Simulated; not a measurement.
# SiHo2C2, PBE: a self-consistent calculation at fixed positions

Program: an electronic-structure code (development build), plane waves with its own PAW datasets. The cell is a known structure type with other elements put in, then strained and with its atoms displaced. It was generated, and needn't be a real material.

## Input

Lengths are in Å, energies in eV and positions fractional. Keys for the starting density, mixing and convergence are left out.

```yaml
crystal:
  lattice:
    - [-0.01441, 3.687117, 0.025331]
    - [3.745502, -0.01441, -0.021903]
    - [1.900694, 1.795706, -5.901954]
  atoms:
    - { symbol: Si, position: [0.003406, 0.006627, 0.997556] }
    - { symbol: Ho, position: [0.344721, 0.356425, 0.305235] }
    - { symbol: Ho, position: [0.656437, 0.66272, 0.692858] }
    - { symbol: C, position: [0.134019, 0.141796, 0.726165] }
    - { symbol: C, position: [0.86065, 0.875493, 0.271465] }
kpoints:
  mp_grid: { grid: [5, 5, 3], shift: [0.0, 0.0, 0.5] }
magnetization:
  spin_polarized: false
scf:
  occupations: { method: fermi_dirac }
  lower_state_search: "off"
hamiltonian:
  pseudopotentials: { kind: paw }
  xc: pbe
basis:
  ecutwfc: 420
```

## Result

- Free energy: -23771.5867 eV per cell, -4754.3173 eV per atom (its zero depends on the PAW datasets)
- Energy extrapolated to zero smearing: -23770.9365 eV per cell
- Valence electrons: 54
- k-points at the start of the run: 38
- Spin: not polarised

Electrons near each atom are the smooth valence density's integral over a sphere (radii in Å: Si 1.40, Ho 1.40, C 1.06). The spheres may overlap, only waves up to 11 Å⁻¹ are summed, and the values aren't ionic charges.

| Atom | Electrons |
|---|---|
| Si 1 | 4.89 |
| Ho 2 | 19.01 |
| Ho 3 | 19.01 |
| C 4 | 3.98 |
| C 5 | 3.96 |

Long-wave Fourier components of the smooth valence density, as its integral over the cell times exp(-iG·r), in electrons:

| h k l | d, Å | Re | Im |
|---|---|---|---|
| 0 0 1 | 5.903 | -10.9 | -0.04 |
| 0 1 1 | 3.582 | -11.9 | 0.72 |
| 0 1 0 | 3.558 | -11.7 | 0.76 |
| 1 0 0 | 3.533 | -11.4 | 0.09 |
| 1 0 1 | 3.506 | -12.2 | 0.04 |
| 0 0 2 | 2.951 | -24.3 | -0.28 |
| 0 1 2 | 2.729 | 21.5 | -1.04 |
| 1 0 -1 | 2.709 | 21.6 | -0.30 |
| 0 1 -1 | 2.697 | 21.4 | -1.43 |
| 1 0 2 | 2.672 | 21.2 | 0.10 |
| 1 -1 0 | 2.637 | 29.6 | 1.71 |
| 1 1 1 | 2.617 | 29.3 | -1.57 |
| 1 -1 -1 | 2.424 | -8.45 | -0.46 |
| 1 1 0 | 2.394 | -8.24 | 0.51 |

This state isn't known to be the ground state.
